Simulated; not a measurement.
# SnInAuAlSb, PBE: a self-consistent calculation at fixed positions

Program: an electronic-structure code (development build), plane waves with its own PAW datasets. The cell is a stack of two films. It was generated, and needn't be a real material.

## Input

Lengths are in Å, energies in eV and positions fractional. Keys for the starting density, mixing and convergence are left out.

```yaml
crystal:
  lattice:
    - [4.54848, 0.058968, -0.011629]
    - [-2.223172, 3.955918, 0.015885]
    - [-0.020606, 0.020606, 8.089305]
  atoms:
    - { symbol: Sn, position: [0.760136, 0.866527, 0.128143] }
    - { symbol: In, position: [0.430709, 0.24474, 0.395272] }
    - { symbol: Au, position: [0.093314, 0.578013, 0.262875] }
    - { symbol: Al, position: [0.051979, 0.574339, 0.692883] }
    - { symbol: Sb, position: [0.717897, 0.915559, 0.781716] }
kpoints:
  mp_grid: { grid: [5, 5, 3], shift: [0.0, 0.5, 0.5] }
magnetization:
  spin_polarized: false
scf:
  occupations: { method: fermi_dirac, width: 0.1159 }
  lower_state_search: "off"
hamiltonian:
  pseudopotentials: { kind: paw }
  xc: pbe
basis:
  ecutwfc: 420
```

## Result

- Free energy: -31793.3189 eV per cell, -6358.6638 eV per atom (its zero depends on the PAW datasets)
- Energy extrapolated to zero smearing: -31793.2731 eV per cell
- Valence electrons: 64
- k-points at the start of the run: 38
- Spin: not polarised

Electrons near each atom are the smooth valence density's integral over a sphere (radii in Å: Sn 1.40, In 1.40, Au 1.40, Al 1.40, Sb 1.40). The spheres may overlap, only waves up to 11 Å⁻¹ are summed, and the values aren't ionic charges.

| Atom | Electrons |
|---|---|
| Sn 1 | 12.20 |
| In 2 | 11.38 |
| Au 3 | 17.88 |
| Al 4 | 1.83 |
| Sb 5 | 13.17 |

Long-wave Fourier components of the smooth valence density, as its integral over the cell times exp(-iG·r), in electrons:

| h k l | d, Å | Re | Im |
|---|---|---|---|
| 0 0 1 | 8.089 | -0.09 | -18.4 |
| 0 0 2 | 4.045 | -23.1 | 4.79 |
| 1 0 0 | 3.994 | 3.04 | 8.38 |
| 0 1 0 | 3.984 | 2.70 | 10.9 |
| 1 -1 0 | 3.906 | -0.38 | 9.03 |
| 1 0 -1 | 3.584 | 17.5 | 20.0 |
| 0 1 1 | 3.582 | 7.65 | 27.0 |
| 1 0 1 | 3.579 | -7.39 | 3.95 |
| 0 1 -1 | 3.567 | 6.40 | -3.01 |
| 1 -1 -1 | 3.527 | 12.9 | 3.65 |
| 1 -1 1 | 3.508 | -4.30 | 20.3 |
| 0 1 2 | 2.846 | 13.3 | -14.8 |
| 1 0 -2 | 2.845 | -17.8 | 3.58 |
| 1 0 2 | 2.839 | -1.15 | -8.75 |

This state isn't known to be the ground state.
